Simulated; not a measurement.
# V2Ta2N2, HSE06: a self-consistent calculation at fixed positions

Program: an electronic-structure code (development build), plane waves with its own PAW datasets. The cell is a known structure type with other elements put in, at an estimated volume. It was generated, and needn't be a real material.

## Input

Lengths are in Å, energies in eV and positions fractional. Keys for the starting density, mixing and convergence are left out.

```yaml
crystal:
  lattice:
    - [2.99056743, 0.0, 0.0]
    - [0.0, 2.99056743, 0.0]
    - [0.0, 0.0, 7.57105613]
  atoms:
    - { symbol: V, position: [0.0, 0.5, 0.9], spin: 2.0 }
    - { symbol: V, position: [0.5, 0.0, 0.1], spin: -2.0 }
    - { symbol: Ta, position: [0.0, 0.5, 0.335] }
    - { symbol: Ta, position: [0.5, 0.0, 0.665] }
    - { symbol: "N", position: [0.0, 0.5, 0.617] }
    - { symbol: "N", position: [0.5, 0.0, 0.383] }
kpoints:
  mp_grid: { grid: [6, 6, 3], shift: [0, 0, 0] }
magnetization:
  spin_polarized: true
scf:
  occupations: { method: cold, width: 0.0158 }
hamiltonian:
  pseudopotentials: { kind: paw }
  xc: hse06
basis:
  ecutwfc: 420
```

## Result

- Free energy: -26460.4157 eV per cell, -4410.0693 eV per atom (its zero depends on the PAW datasets)
- Energy extrapolated to zero smearing: -26460.4157 eV per cell
- Valence electrons: 62
- k-points at the start of the run: 20
- Spin: collinear
- Total spin moment of the cell: about 0.0 μB

Electrons near each atom are the smooth valence density's integral over a sphere (radii in Å: V 1.40, Ta 1.40, N 1.02). The spheres may overlap, only waves up to 11 Å⁻¹ are summed, and the values aren't ionic charges. The spin moments are the program's own, from other spheres that don't overlap.

| Atom | Electrons | Spin moment, μB |
|---|---|---|
| V 1 | 12.59 | 1.09 |
| V 2 | 12.59 | -1.10 |
| Ta 3 | 11.73 | 0.00 |
| Ta 4 | 11.73 | 0.00 |
| N 5 | 5.24 | 0.00 |
| N 6 | 5.24 | 0.00 |

Long-wave Fourier components of the smooth valence density, as its integral over the cell times exp(-iG·r), in electrons:

| h k l | d, Å | Re | Im |
|---|---|---|---|
| 0 0 1 | 7.571 | 0.87 | 0.00 |
| 0 0 2 | 3.785 | -1.17 | 0.00 |
| 0 1 1 | 2.781 | 0.00 | -3.21 |
| 0 1 -1 | 2.781 | 0.00 | 3.21 |
| 1 0 1 | 2.781 | 0.00 | 3.21 |
| 1 0 -1 | 2.781 | 0.00 | -3.21 |
| 0 0 3 | 2.524 | 9.09 | 0.00 |
| 0 1 2 | 2.347 | 0.00 | -15.5 |
| 0 1 -2 | 2.347 | 0.00 | 15.5 |
| 1 0 2 | 2.347 | 0.00 | 15.5 |
| 1 0 -2 | 2.347 | 0.00 | -15.5 |
| 1 1 0 | 2.115 | -24.3 | 0.00 |
| 1 -1 0 | 2.115 | -24.3 | 0.00 |
| 1 1 1 | 2.037 | -2.37 | 0.00 |

This state isn't known to be the ground state. A hybrid can settle in a wrong state on a partly filled d or f shell, so these values are doubtful.
